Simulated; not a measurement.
# La2Mg4Hf2Si2O8, PBE: a self-consistent calculation at fixed positions

Program: an electronic-structure code (development build), plane waves with its own PAW datasets. The cell is a stack of two films. It was generated, and needn't be a real material.

## Input

Lengths are in Å, energies in eV and positions fractional. Keys for the starting density, mixing and convergence are left out.

```yaml
crystal:
  lattice:
    - [5.940436, 0.051793, -0.061724]
    - [2.341404, -5.209279, -0.061376]
    - [-0.106251, 0.069265, 10.584251]
  atoms:
    - { symbol: La, position: [0.215423, 0.809226, 0.232321] }
    - { symbol: La, position: [0.879641, 0.475222, 0.102717] }
    - { symbol: Mg, position: [0.712934, 0.310218, 0.439682] }
    - { symbol: Mg, position: [0.547383, 0.146045, 0.16787] }
    - { symbol: Mg, position: [0.216079, 0.313474, 0.436338] }
    - { symbol: Mg, position: [0.726083, 0.807945, 0.43079] }
    - { symbol: Hf, position: [0.516364, 0.752547, 0.824875] }
    - { symbol: Hf, position: [0.158343, 0.362835, 0.727629] }
    - { symbol: Si, position: [0.762876, 0.968776, 0.625786] }
    - { symbol: Si, position: [0.939507, 0.116505, 0.926673] }
    - { symbol: O, position: [0.737394, 0.947026, 0.920179] }
    - { symbol: O, position: [0.863906, 0.707387, 0.696693] }
    - { symbol: O, position: [0.396906, 0.592742, 0.660674] }
    - { symbol: O, position: [0.48486, 0.06848, 0.698326] }
    - { symbol: O, position: [0.937959, 0.146785, 0.625116] }
    - { symbol: O, position: [0.194785, 0.020781, 0.850385] }
    - { symbol: O, position: [0.283406, 0.511658, 0.872838] }
    - { symbol: O, position: [0.811322, 0.404584, 0.846301] }
kpoints:
  mp_grid: { grid: [4, 4, 2], shift: [0.5, 0.5, 0.5] }
magnetization:
  spin_polarized: false
scf:
  occupations: { method: fermi_dirac }
  lower_state_search: "off"
hamiltonian:
  pseudopotentials: { kind: paw }
  xc: pbe
basis:
  ecutwfc: 420
```

## Result

- Free energy: -57456.2971 eV per cell, -3192.0165 eV per atom (its zero depends on the PAW datasets)
- Energy extrapolated to zero smearing: -57456.1732 eV per cell
- Valence electrons: 170
- k-points at the start of the run: 16
- Spin: not polarised

Electrons near each atom are the smooth valence density's integral over a sphere (radii in Å: La 1.40, Mg 1.40, Hf 1.40, Si 1.40, O 0.95). The spheres may overlap, only waves up to 11 Å⁻¹ are summed, and the values aren't ionic charges.

| Atom | Electrons |
|---|---|
| La 1 | 8.19 |
| La 2 | 8.26 |
| Mg 3 | 8.90 |
| Mg 4 | 8.83 |
| Mg 5 | 8.83 |
| Mg 6 | 9.12 |
| Hf 7 | 24.20 |
| Hf 8 | 24.19 |
| Si 9 | 5.95 |
| Si 10 | 5.30 |
| O 11 | 5.64 |
| O 12 | 5.92 |
| O 13 | 5.52 |
| O 14 | 5.87 |
| O 15 | 5.70 |
| O 16 | 5.96 |
| O 17 | 5.60 |
| O 18 | 5.81 |

Long-wave Fourier components of the smooth valence density, as its integral over the cell times exp(-iG·r), in electrons:

| h k l | d, Å | Re | Im |
|---|---|---|---|
| 0 0 1 | 10.582 | 0.81 | 52.4 |
| 1 0 0 | 5.439 | -8.93 | -1.61 |
| 0 0 2 | 5.291 | -36.9 | 16.9 |
| 0 1 0 | 5.229 | -9.77 | -4.73 |
| 1 1 0 | 4.873 | -28.7 | -12.2 |
| 1 0 -1 | 4.864 | -22.3 | 2.58 |
| 1 0 1 | 4.812 | 7.35 | -3.96 |
| 0 1 -1 | 4.714 | 8.55 | 26.0 |
| 0 1 1 | 4.662 | -2.93 | 2.01 |
| 1 1 -1 | 4.468 | -13.8 | 7.56 |
| 1 1 1 | 4.385 | 22.7 | -31.3 |
| 1 0 -2 | 3.818 | 11.2 | 41.5 |
| 1 0 2 | 3.768 | 2.78 | 12.3 |
| 0 1 -2 | 3.745 | 24.0 | -7.13 |

This state isn't known to be the ground state.
